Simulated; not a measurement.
# O4Ta4N4, PBE: a self-consistent calculation at fixed positions

Program: an electronic-structure code (development build), plane waves with its own PAW datasets. The cell is strained, with displaced atoms. It was generated, and needn't be a real material.

## Input

Lengths are in Å, energies in eV and positions fractional. Keys for the starting density, mixing and convergence are left out.

```yaml
crystal:
  lattice:
    - [5.12295, -0.026297, 0.02937]
    - [-0.026614, 5.100578, 0.042394]
    - [-0.878512, 0.047681, 5.109186]
  atoms:
    - { symbol: O, position: [0.061345, 0.320461, 0.320184] }
    - { symbol: O, position: [0.937689, 0.815016, 0.136326] }
    - { symbol: O, position: [0.92017, 0.687595, 0.648951] }
    - { symbol: O, position: [0.057994, 0.15985, 0.837759] }
    - { symbol: Ta, position: [0.303422, 0.030332, 0.211945] }
    - { symbol: Ta, position: [0.713977, 0.553356, 0.302464] }
    - { symbol: Ta, position: [0.679243, 0.946428, 0.781891] }
    - { symbol: Ta, position: [0.310446, 0.4562, 0.732985] }
    - { symbol: "N", position: [0.450088, 0.74603, 0.477581] }
    - { symbol: "N", position: [0.566869, 0.241178, 0.001055] }
    - { symbol: "N", position: [0.563948, 0.237309, 0.515105] }
    - { symbol: "N", position: [0.44747, 0.762702, 0.966681] }
kpoints:
  mp_grid: { grid: [4, 4, 4], shift: [0.5, 0.5, 0.5] }
magnetization:
  spin_polarized: false
scf:
  occupations: { method: fermi_dirac }
  lower_state_search: "off"
hamiltonian:
  pseudopotentials: { kind: paw }
  xc: pbe
basis:
  ecutwfc: 420
```

## Result

- Free energy: -43546.0702 eV per cell, -3628.8392 eV per atom (its zero depends on the PAW datasets)
- Energy extrapolated to zero smearing: -43546.0702 eV per cell
- Valence electrons: 96
- k-points at the start of the run: 32
- Spin: not polarised

Electrons near each atom are the smooth valence density's integral over a sphere (radii in Å: O 0.95, Ta 1.40, N 1.02). The spheres may overlap, only waves up to 11 Å⁻¹ are summed, and the values aren't ionic charges.

| Atom | Electrons |
|---|---|
| O 1 | 5.67 |
| O 2 | 5.76 |
| O 3 | 5.76 |
| O 4 | 5.69 |
| Ta 5 | 11.47 |
| Ta 6 | 11.50 |
| Ta 7 | 12.01 |
| Ta 8 | 11.38 |
| N 9 | 5.20 |
| N 10 | 5.09 |
| N 11 | 5.09 |
| N 12 | 5.26 |

Long-wave Fourier components of the smooth valence density, as its integral over the cell times exp(-iG·r), in electrons:

| h k l | d, Å | Re | Im |
|---|---|---|---|
| 0 0 1 | 5.114 | 0.89 | 1.27 |
| 0 1 0 | 5.100 | 1.76 | 2.38 |
| 1 0 0 | 5.054 | -9.71 | 1.53 |
| 1 0 -1 | 3.931 | 1.00 | 0.50 |
| 0 1 1 | 3.642 | 11.4 | 0.07 |
| 1 -1 0 | 3.603 | 8.26 | -0.39 |
| 0 1 -1 | 3.581 | 11.4 | -1.16 |
| 1 1 0 | 3.576 | -10.7 | -1.45 |
| 1 0 1 | 3.332 | 0.16 | -4.74 |
| 1 -1 -1 | 3.142 | 22.1 | -1.04 |
| 1 1 -1 | 3.086 | 23.1 | 0.14 |
| 1 1 1 | 2.797 | -16.3 | 2.02 |
| 1 -1 1 | 2.782 | -16.3 | 2.53 |
| 0 0 2 | 2.557 | -13.3 | 2.12 |

This state isn't known to be the ground state.
